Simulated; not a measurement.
# Sn4Ir2, a composed functional: a self-consistent calculation at fixed positions

Program: an electronic-structure code (development build), plane waves with its own PAW datasets. The cell is a known structure type with other elements put in, then strained and with its atoms displaced. It was generated, and needn't be a real material.

## Input

Lengths are in Å, energies in eV and positions fractional. Keys for the starting density, mixing and convergence are left out.

```yaml
crystal:
  lattice:
    - [-3.174868, 3.196881, 2.717872]
    - [3.13975, -3.218134, 2.7017]
    - [3.157704, 3.20097, -2.742662]
  atoms:
    - { symbol: Sn, position: [0.650081, 0.160821, 0.815591] }
    - { symbol: Sn, position: [0.134575, 0.331664, 0.500084] }
    - { symbol: Sn, position: [0.33387, 0.830802, 0.187408] }
    - { symbol: Sn, position: [0.83656, 0.648321, 0.488452] }
    - { symbol: Ir, position: [0.236311, 0.246576, 0.987292] }
    - { symbol: Ir, position: [0.745888, 0.747493, 0.984497] }
kpoints:
  mp_grid: { grid: [5, 5, 4], shift: [0.5, 0.0, 0.0] }
magnetization:
  spin_polarized: false
scf:
  occupations: { method: fermi_dirac, width: 0.0146 }
  lower_state_search: "off"
hamiltonian:
  pseudopotentials: { kind: paw }
  xc: { exchange: { rpbe: 0.15, pbe: 0.85 }, correlation: pbe }
basis:
  ecutwfc: 420
```

## Result

- Free energy: -47976.8814 eV per cell, -7996.1469 eV per atom (its zero depends on the PAW datasets)
- Energy extrapolated to zero smearing: -47976.8804 eV per cell
- Valence electrons: 90
- k-points at the start of the run: 51
- Spin: not polarised

Electrons near each atom are the smooth valence density's integral over a sphere (radii in Å: Sn 1.40, Ir 1.40). The spheres may overlap, only waves up to 11 Å⁻¹ are summed, and the values aren't ionic charges.

| Atom | Electrons |
|---|---|
| Sn 1 | 12.47 |
| Sn 2 | 12.46 |
| Sn 3 | 12.44 |
| Sn 4 | 12.46 |
| Ir 5 | 16.27 |
| Ir 6 | 16.26 |

Long-wave Fourier components of the smooth valence density, as its integral over the cell times exp(-iG·r), in electrons:

| h k l | d, Å | Re | Im |
|---|---|---|---|
| 1 -1 0 | 4.500 | 12.8 | 0.69 |
| 0 0 1 | 4.476 | 13.5 | 1.51 |
| 0 1 -1 | 4.151 | -1.31 | -0.17 |
| 1 0 -1 | 4.134 | -0.33 | -0.04 |
| 1 0 0 | 4.119 | 1.68 | 0.58 |
| 0 1 0 | 4.081 | -0.64 | -0.42 |
| 1 -1 1 | 3.199 | 8.47 | 2.17 |
| 1 -1 -1 | 3.148 | 8.25 | -1.28 |
| 1 1 -1 | 2.710 | 11.4 | 3.28 |
| 0 1 -2 | 2.533 | -19.9 | -0.60 |
| 1 -2 1 | 2.529 | 22.0 | -0.12 |
| 2 -1 0 | 2.527 | 22.2 | 2.26 |
| 2 -1 -1 | 2.518 | -19.1 | -1.68 |
| 1 0 -2 | 2.516 | 23.2 | 1.01 |

This state isn't known to be the ground state.
